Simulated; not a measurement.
# LuFe2O4, a composed functional +U: a self-consistent calculation at fixed positions

Program: an electronic-structure code (development build), plane waves with its own PAW datasets. The cell is a slab in vacuum. It was generated, and needn't be a real material.

## Input

Lengths are in Å, energies in eV and positions fractional. Keys for the starting density, mixing and convergence are left out.

```yaml
crystal:
  lattice:
    - [3.555247, 0.0, 0.0]
    - [-1.762645, 8.734966, 0.0]
    - [0.0, 0.0, 18.77020568]
  atoms:
    - { symbol: Lu, position: [0.250881, 0.979688, 0.50119057], spin: 0.0 }
    - { symbol: Fe, position: [0.563825, 0.61064, 0.53001307], spin: 4.0 }
    - { symbol: Fe, position: [0.934405, 0.337546, 0.46450235], spin: 4.0 }
    - { symbol: O, position: [0.428633, 0.366056, 0.51859424], spin: 0.0 }
    - { symbol: O, position: [0.03927, 0.59993, 0.48136149], spin: 0.0 }
    - { symbol: O, position: [0.667784, 0.84432, 0.54715467], spin: 0.0 }
    - { symbol: O, position: [0.806274, 0.115188, 0.45284533], spin: 0.0 }
kpoints:
  mp_grid: { grid: [5, 2, 1], shift: [0.5, 0.5, 0.0] }
magnetization:
  spin_polarized: true
scf:
  occupations: { method: cold, width: 0.2369 }
hamiltonian:
  pseudopotentials: { kind: paw }
  xc:
    exchange: { pbe: { weight: 1.0, kappa: 0.958, mu: 0.1502 } }
    correlation: { pbe: { weight: 1.0, beta: 0.0455 } }
  hubbard:
    projectors: all-electron-ortho-atomic
    sites: [{ species: Fe, l: d, u_eff: 6.37 }]
efield:
  axis: 3
  dipole_correction: true
  amplitude: 0.153
basis:
  ecutwfc: 420
```

## Result

- Free energy: -25821.3081 eV per cell, -3688.7583 eV per atom (its zero depends on the PAW datasets)
- Energy extrapolated to zero smearing: -25821.3084 eV per cell
- Valence electrons: 81
- k-points at the start of the run: 5
- Spin: collinear
- Total spin moment of the cell: about 7.0 μB

Electrons near each atom are the smooth valence density's integral over a sphere (radii in Å: Lu 1.40, Fe 1.40, O 0.95). The spheres may overlap, only waves up to 11 Å⁻¹ are summed, and the values aren't ionic charges. The spin moments are the program's own, from other spheres that don't overlap.

| Atom | Electrons | Spin moment, μB |
|---|---|---|
| Lu 1 | 22.72 | 0.01 |
| Fe 2 | 15.34 | 3.17 |
| Fe 3 | 15.30 | 3.28 |
| O 4 | 5.55 | -0.19 |
| O 5 | 5.55 | -0.22 |
| O 6 | 5.60 | -0.06 |
| O 7 | 5.62 | -0.02 |

Long-wave Fourier components of the smooth valence density, as its integral over the cell times exp(-iG·r), in electrons:

| h k l | d, Å | Re | Im |
|---|---|---|---|
| 0 0 1 | 18.770 | -78.9 | -0.37 |
| 0 0 2 | 9.385 | 72.8 | 0.65 |
| 0 1 0 | 8.735 | 2.71 | -0.18 |
| 0 1 1 | 7.919 | -9.08 | -0.42 |
| 0 1 -1 | 7.919 | 3.54 | 0.56 |
| 0 1 2 | 6.394 | 14.8 | 1.17 |
| 0 1 -2 | 6.394 | -8.87 | -0.71 |
| 0 0 3 | 6.257 | -63.8 | -0.76 |
| 0 1 3 | 5.087 | -19.4 | -1.98 |
| 0 1 -3 | 5.087 | 12.7 | 0.61 |
| 0 0 4 | 4.693 | 52.9 | 0.69 |
| 0 2 0 | 4.367 | 15.5 | 3.78 |
| 0 2 1 | 4.254 | -15.1 | -2.93 |
| 0 2 -1 | 4.254 | -16.0 | -4.49 |

This state isn't known to be the ground state.
